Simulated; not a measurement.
# Ho4In2Ge4, PBE: a self-consistent calculation at fixed positions

Program: an electronic-structure code (development build), plane waves with its own PAW datasets. The cell is strained, with displaced atoms. It was generated, and needn't be a real material.

## Input

Lengths are in Å, energies in eV and positions fractional. Keys for the starting density, mixing and convergence are left out.

```yaml
crystal:
  lattice:
    - [7.177543, 0.035008, -0.055812]
    - [0.035008, 7.282125, 0.163295]
    - [-0.031998, 0.09362, 4.141357]
  atoms:
    - { symbol: Ho, position: [0.179512, 0.690835, 0.517993], spin: 4.0 }
    - { symbol: Ho, position: [0.332913, 0.160093, 0.464734], spin: -4.0 }
    - { symbol: Ho, position: [0.816032, 0.333631, 0.502203], spin: 4.0 }
    - { symbol: Ho, position: [0.678682, 0.837954, 0.528998], spin: -4.0 }
    - { symbol: In, position: [0.009422, 0.987052, 0.976719] }
    - { symbol: In, position: [0.503062, 0.513478, 0.019243] }
    - { symbol: Ge, position: [0.392038, 0.865205, 0.0187] }
    - { symbol: Ge, position: [0.148272, 0.386066, 0.98803] }
    - { symbol: Ge, position: [0.611744, 0.122315, 0.991889] }
    - { symbol: Ge, position: [0.87098, 0.642362, 0.961442] }
kpoints:
  mp_grid: { grid: [3, 3, 4], shift: [0.5, 0.0, 0.5] }
magnetization:
  spin_polarized: true
scf:
  occupations: { method: fermi_dirac }
hamiltonian:
  pseudopotentials: { kind: paw }
  xc: pbe
basis:
  ecutwfc: 420
```

## Result

- Free energy: -73658.5685 eV per cell, -7365.8568 eV per atom (its zero depends on the PAW datasets)
- Energy extrapolated to zero smearing: -73658.3597 eV per cell
- Valence electrons: 166
- k-points at the start of the run: 18
- Spin: collinear
- Total spin moment of the cell: about 0.0 μB

Electrons near each atom are the smooth valence density's integral over a sphere (radii in Å: Ho 1.40, In 1.40, Ge 1.40). The spheres may overlap, only waves up to 11 Å⁻¹ are summed, and the values aren't ionic charges. The spin moments are the program's own, from other spheres that don't overlap.

| Atom | Electrons | Spin moment, μB |
|---|---|---|
| Ho 1 | 18.97 | 3.57 |
| Ho 2 | 18.97 | -3.56 |
| Ho 3 | 18.90 | 3.52 |
| Ho 4 | 19.05 | -3.55 |
| In 5 | 11.54 | 0.00 |
| In 6 | 11.58 | 0.00 |
| Ge 7 | 13.28 | 0.00 |
| Ge 8 | 13.05 | 0.00 |
| Ge 9 | 13.20 | 0.00 |
| Ge 10 | 13.18 | 0.00 |

Long-wave Fourier components of the smooth valence density, as its integral over the cell times exp(-iG·r), in electrons:

| h k l | d, Å | Re | Im |
|---|---|---|---|
| 0 1 0 | 7.276 | 3.78 | 5.66 |
| 1 0 0 | 7.177 | -5.26 | -0.38 |
| 1 1 0 | 5.136 | -17.4 | 2.39 |
| 1 -1 0 | 5.084 | -17.9 | -3.41 |
| 0 0 1 | 4.138 | -0.52 | 4.50 |
| 0 1 1 | 3.669 | -9.40 | 0.53 |
| 0 2 0 | 3.638 | -16.5 | 2.75 |
| 1 0 -1 | 3.610 | 4.62 | -8.46 |
| 2 0 0 | 3.588 | -19.0 | -0.39 |
| 1 0 1 | 3.560 | -7.94 | 4.39 |
| 0 1 -1 | 3.529 | 4.22 | 3.29 |
| 1 -1 -1 | 3.279 | 15.1 | 4.50 |
| 1 2 0 | 3.258 | -15.8 | 3.97 |
| 1 1 1 | 3.255 | 0.90 | 1.52 |

This state isn't known to be the ground state. An open f shell has many self-consistent states, and a run often ends in a higher one.
